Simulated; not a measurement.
# Si2Ag2Sr, r2SCAN0: a self-consistent calculation at fixed positions

Program: an electronic-structure code (development build), plane waves with its own PAW datasets. The cell is strained, with displaced atoms. It was generated, and needn't be a real material.

## Input

Lengths are in Å, energies in eV and positions fractional. Keys for the starting density, mixing and convergence are left out.

```yaml
crystal:
  lattice:
    - [-0.031787, 4.360563, -0.012723]
    - [4.347274, -0.031787, 0.032141]
    - [2.119291, 2.179609, -5.206185]
  atoms:
    - { symbol: Si, position: [0.343408, 0.385526, 0.235899] }
    - { symbol: Si, position: [0.645476, 0.562385, 0.768097] }
    - { symbol: Ag, position: [0.775706, 0.245542, 0.491366] }
    - { symbol: Ag, position: [0.231977, 0.741802, 0.500251] }
    - { symbol: Sr, position: [0.007398, 0.962553, 0.02652] }
kpoints:
  mp_grid: { grid: [3, 3, 2], shift: [0, 0, 0] }
magnetization:
  spin_polarized: false
scf:
  occupations: { method: gaussian, width: 0.2044 }
hamiltonian:
  pseudopotentials: { kind: paw }
  xc: r2scan0
basis:
  ecutwfc: 500
```

## Result

The hybrid ran on the mesh above. Its free energy and density were then corrected to a 5×5×4 mesh, by adding the change that an r2SCAN run showed between the two meshes.

- Free energy: -20040.1465 eV per cell, -4008.0293 eV per atom (its zero depends on the PAW datasets)
- Valence electrons: 56
- k-points at the start of the run: 10
- Spin: not polarised

Electrons near each atom are the smooth valence density's integral over a sphere (radii in Å: Si 1.40, Ag 1.40, Sr 1.40). The spheres may overlap, only waves up to 11 Å⁻¹ are summed, and the values aren't ionic charges.

| Atom | Electrons |
|---|---|
| Si 1 | 3.49 |
| Si 2 | 3.39 |
| Ag 3 | 18.35 |
| Ag 4 | 18.31 |
| Sr 5 | 8.07 |

Long-wave Fourier components of the smooth valence density, as its integral over the cell times exp(-iG·r), in electrons:

| h k l | d, Å | Re | Im |
|---|---|---|---|
| 0 0 1 | 5.215 | -25.0 | -2.11 |
| 0 1 0 | 4.033 | 2.30 | 0.88 |
| 1 0 1 | 4.031 | -0.71 | -1.39 |
| 1 0 0 | 4.015 | 7.95 | -0.48 |
| 0 1 1 | 3.991 | 3.24 | 0.03 |
| 1 -1 0 | 3.101 | -19.0 | 0.04 |
| 1 1 1 | 3.056 | -18.6 | -0.54 |
| 0 1 -1 | 2.735 | 5.34 | 1.71 |
| 1 0 2 | 2.726 | 6.28 | -1.44 |
| 1 0 -1 | 2.711 | 1.24 | 0.74 |
| 0 1 2 | 2.696 | 6.02 | -0.14 |
| 1 -1 1 | 2.683 | 27.2 | -2.66 |
| 1 -1 -1 | 2.648 | 26.0 | -2.43 |
| 1 1 0 | 2.644 | 26.5 | 1.10 |

This state isn't known to be the ground state.
